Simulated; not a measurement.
# Tl2Au6Rb4, PBE: a self-consistent calculation at fixed positions

Program: an electronic-structure code (development build), plane waves with its own PAW datasets. The cell is strained, with displaced atoms. It was generated, and needn't be a real material.

## Input

Lengths are in Å, energies in eV and positions fractional. Keys for the starting density, mixing and convergence are left out.

```yaml
crystal:
  lattice:
    - [5.628892, -0.031037, 0.073838]
    - [-0.03697, 6.245842, 0.159374]
    - [0.118, 0.213822, 9.29002]
  atoms:
    - { symbol: Tl, position: [0.240902, 0.502667, 0.572137] }
    - { symbol: Tl, position: [0.737342, 0.497016, 0.427873] }
    - { symbol: Au, position: [0.243782, 0.215145, 0.785809] }
    - { symbol: Au, position: [0.260998, 0.77999, 0.784898] }
    - { symbol: Au, position: [0.737767, 0.788247, 0.209018] }
    - { symbol: Au, position: [0.740889, 0.194272, 0.217036] }
    - { symbol: Au, position: [0.994532, 0.00514, 0.006308] }
    - { symbol: Au, position: [0.498044, 0.008106, 0.999277] }
    - { symbol: Rb, position: [0.247462, 0.014441, 0.368505] }
    - { symbol: Rb, position: [0.747426, 0.000845, 0.623023] }
    - { symbol: Rb, position: [0.259723, 0.49752, 0.137053] }
    - { symbol: Rb, position: [0.752094, 0.504809, 0.870972] }
kpoints:
  mp_grid: { grid: [3, 3, 2], shift: [0.0, 0.5, 0.5] }
magnetization:
  spin_polarized: false
scf:
  occupations: { method: fermi_dirac }
  lower_state_search: "off"
hamiltonian:
  pseudopotentials: { kind: paw }
  xc: pbe
basis:
  ecutwfc: 420
```

## Result

- Free energy: -114855.9238 eV per cell, -9571.3270 eV per atom (its zero depends on the PAW datasets)
- Energy extrapolated to zero smearing: -114855.9067 eV per cell
- Valence electrons: 176
- k-points at the start of the run: 9
- Spin: not polarised

Electrons near each atom are the smooth valence density's integral over a sphere (radii in Å: Tl 1.40, Au 1.40, Rb 1.40). The spheres may overlap, only waves up to 11 Å⁻¹ are summed, and the values aren't ionic charges.

| Atom | Electrons |
|---|---|
| Tl 1 | 11.43 |
| Tl 2 | 11.39 |
| Au 3 | 17.93 |
| Au 4 | 17.88 |
| Au 5 | 18.01 |
| Au 6 | 17.97 |
| Au 7 | 17.90 |
| Au 8 | 17.88 |
| Rb 9 | 7.49 |
| Rb 10 | 7.48 |
| Rb 11 | 7.49 |
| Rb 12 | 7.49 |

Long-wave Fourier components of the smooth valence density, as its integral over the cell times exp(-iG·r), in electrons:

| h k l | d, Å | Re | Im |
|---|---|---|---|
| 0 0 1 | 9.279 | 30.1 | -1.11 |
| 0 1 0 | 6.240 | 28.1 | -1.38 |
| 1 0 0 | 5.627 | -3.29 | 0.33 |
| 0 1 1 | 5.299 | 35.6 | -3.33 |
| 0 1 -1 | 5.065 | 36.4 | 3.27 |
| 1 0 1 | 4.869 | 50.7 | 2.36 |
| 1 0 -1 | 4.756 | -51.5 | -1.04 |
| 0 0 2 | 4.640 | -14.2 | -1.56 |
| 1 -1 0 | 4.205 | 0.63 | 4.51 |
| 1 1 0 | 4.154 | -0.91 | 1.34 |
| 1 1 1 | 3.866 | 6.21 | -0.18 |
| 1 -1 -1 | 3.849 | -4.15 | 2.39 |
| 0 1 2 | 3.813 | 7.48 | -3.28 |
| 1 -1 1 | 3.811 | 5.77 | -1.12 |

This state isn't known to be the ground state.
